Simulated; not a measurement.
# SmRh, a composed functional: a self-consistent calculation at fixed positions

Program: an electronic-structure code (development build), plane waves with its own PAW datasets. The cell matches entry 1522389 of the Crystallography Open Database, at 1.017 times its volume per atom.

## Input

Lengths are in Å, energies in eV and positions fractional. Keys for the starting density, mixing and convergence are left out.

```yaml
crystal:
  lattice:
    - [3.485625, 0.0, 0.0]
    - [0.0, 3.485625, 0.0]
    - [0.0, 0.0, 3.485625]
  atoms:
    - { symbol: Sm, position: [0.5, 0.5, 0.5] }
    - { symbol: Rh, position: [0.0, 0.0, 0.0] }
kpoints:
  mp_grid: { grid: [5, 5, 5], shift: [0.5, 0.5, 0.5] }
magnetization:
  spin_polarized: false
scf:
  occupations: { method: methfessel_paxton, width: 0.1185 }
  lower_state_search: "off"
hamiltonian:
  pseudopotentials: { kind: paw }
  xc:
    exchange: { pbe: { weight: 1.0, kappa: 0.904, mu: 0.1553 } }
    correlation: { pbe: { weight: 1.0, beta: 0.072 } }
basis:
  ecutwfc: 420
```

## Result

- Free energy: -14519.7012 eV per cell, -7259.8506 eV per atom (its zero depends on the PAW datasets)
- Energy extrapolated to zero smearing: -14519.6968 eV per cell
- Valence electrons: 33
- k-points at the start of the run: 10
- Spin: not polarised

Electrons near each atom are the smooth valence density's integral over a sphere (radii in Å: Sm 1.40, Rh 1.40). The spheres may overlap, only waves up to 11 Å⁻¹ are summed, and the values aren't ionic charges.

| Atom | Electrons |
|---|---|
| Sm 1 | 13.80 |
| Rh 2 | 16.14 |

Long-wave Fourier components of the smooth valence density, as its integral over the cell times exp(-iG·r), in electrons:

| h k l | d, Å | Re | Im |
|---|---|---|---|
| 0 0 1 | 3.486 | 2.12 | 0.00 |
| 0 1 0 | 3.486 | 2.12 | 0.00 |
| 1 0 0 | 3.486 | 2.12 | 0.00 |
| 0 1 1 | 2.465 | 15.7 | 0.00 |
| 0 1 -1 | 2.465 | 15.7 | 0.00 |
| 1 0 1 | 2.465 | 15.7 | 0.00 |
| 1 0 -1 | 2.465 | 15.7 | 0.00 |
| 1 1 0 | 2.465 | 15.7 | 0.00 |
| 1 -1 0 | 2.465 | 15.7 | 0.00 |
| 1 1 1 | 2.012 | 1.53 | 0.00 |
| 1 1 -1 | 2.012 | 1.53 | 0.00 |
| 1 -1 1 | 2.012 | 1.53 | 0.00 |
| 1 -1 -1 | 2.012 | 1.53 | 0.00 |
| 0 0 2 | 1.743 | 9.05 | 0.00 |

This state isn't known to be the ground state.
